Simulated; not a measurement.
# Sb2Ag6S6, PBE: a self-consistent calculation at fixed positions

Program: an electronic-structure code (development build), plane waves with its own PAW datasets. The cell is strained, with displaced atoms. It was generated, and needn't be a real material.

## Input

Lengths are in Å, energies in eV and positions fractional. Keys for the starting density, mixing and convergence are left out.

```yaml
crystal:
  lattice:
    - [5.622755, 3.333375, 2.74919]
    - [-5.575017, 3.044309, 2.975734]
    - [-0.22647, -6.336151, 2.81686]
  atoms:
    - { symbol: Sb, position: [0.997745, 0.997162, 0.999127] }
    - { symbol: Sb, position: [0.505776, 0.507915, 0.50204] }
    - { symbol: Ag, position: [0.460779, 0.258602, 0.904395] }
    - { symbol: Ag, position: [0.907912, 0.459372, 0.271625] }
    - { symbol: Ag, position: [0.264671, 0.905609, 0.464805] }
    - { symbol: Ag, position: [0.411592, 0.771173, 0.962753] }
    - { symbol: Ag, position: [0.76849, 0.956512, 0.401478] }
    - { symbol: Ag, position: [0.964857, 0.406769, 0.768549] }
    - { symbol: S, position: [0.58516, 0.242768, 0.250576] }
    - { symbol: S, position: [0.252457, 0.574882, 0.244339] }
    - { symbol: S, position: [0.2379, 0.246386, 0.570403] }
    - { symbol: S, position: [0.75383, 0.745327, 0.08102] }
    - { symbol: S, position: [0.751505, 0.082012, 0.745184] }
    - { symbol: S, position: [0.076075, 0.754881, 0.753958] }
kpoints:
  mp_grid: { grid: [3, 3, 3], shift: [0.0, 0.0, 0.5] }
magnetization:
  spin_polarized: false
scf:
  occupations: { method: fermi_dirac }
  lower_state_search: "off"
hamiltonian:
  pseudopotentials: { kind: paw }
  xc: pbe
basis:
  ecutwfc: 420
```

## Result

- Free energy: -63925.9356 eV per cell, -4566.1383 eV per atom (its zero depends on the PAW datasets)
- Energy extrapolated to zero smearing: -63925.9353 eV per cell
- Valence electrons: 180
- k-points at the start of the run: 14
- Spin: not polarised

Electrons near each atom are the smooth valence density's integral over a sphere (radii in Å: Sb 1.40, Ag 1.40, S 1.32). The spheres may overlap, only waves up to 11 Å⁻¹ are summed, and the values aren't ionic charges.

| Atom | Electrons |
|---|---|
| Sb 1 | 13.16 |
| Sb 2 | 13.07 |
| Ag 3 | 18.14 |
| Ag 4 | 18.09 |
| Ag 5 | 18.01 |
| Ag 6 | 18.11 |
| Ag 7 | 18.08 |
| Ag 8 | 18.11 |
| S 9 | 5.43 |
| S 10 | 5.44 |
| S 11 | 5.40 |
| S 12 | 5.46 |
| S 13 | 5.49 |
| S 14 | 5.45 |

Long-wave Fourier components of the smooth valence density, as its integral over the cell times exp(-iG·r), in electrons:

| h k l | d, Å | Re | Im |
|---|---|---|---|
| 0 1 0 | 6.459 | 1.47 | 0.92 |
| 1 0 0 | 6.359 | 0.92 | 0.77 |
| 0 0 1 | 6.319 | -0.21 | -0.07 |
| 1 0 -1 | 5.645 | -17.7 | 0.21 |
| 1 -1 0 | 5.590 | -16.0 | 0.37 |
| 0 1 -1 | 5.397 | -14.7 | -0.73 |
| 1 -1 -1 | 4.330 | -1.92 | 0.65 |
| 1 1 -1 | 4.176 | -1.74 | 1.67 |
| 1 -1 1 | 4.057 | 0.20 | -0.36 |
| 0 1 1 | 3.962 | 11.9 | -5.74 |
| 1 1 0 | 3.911 | 8.59 | -6.98 |
| 1 0 1 | 3.830 | 10.2 | -6.04 |
| 2 0 -1 | 3.387 | 38.0 | -13.7 |
| 1 -2 0 | 3.386 | 38.2 | 9.75 |

This state isn't known to be the ground state.
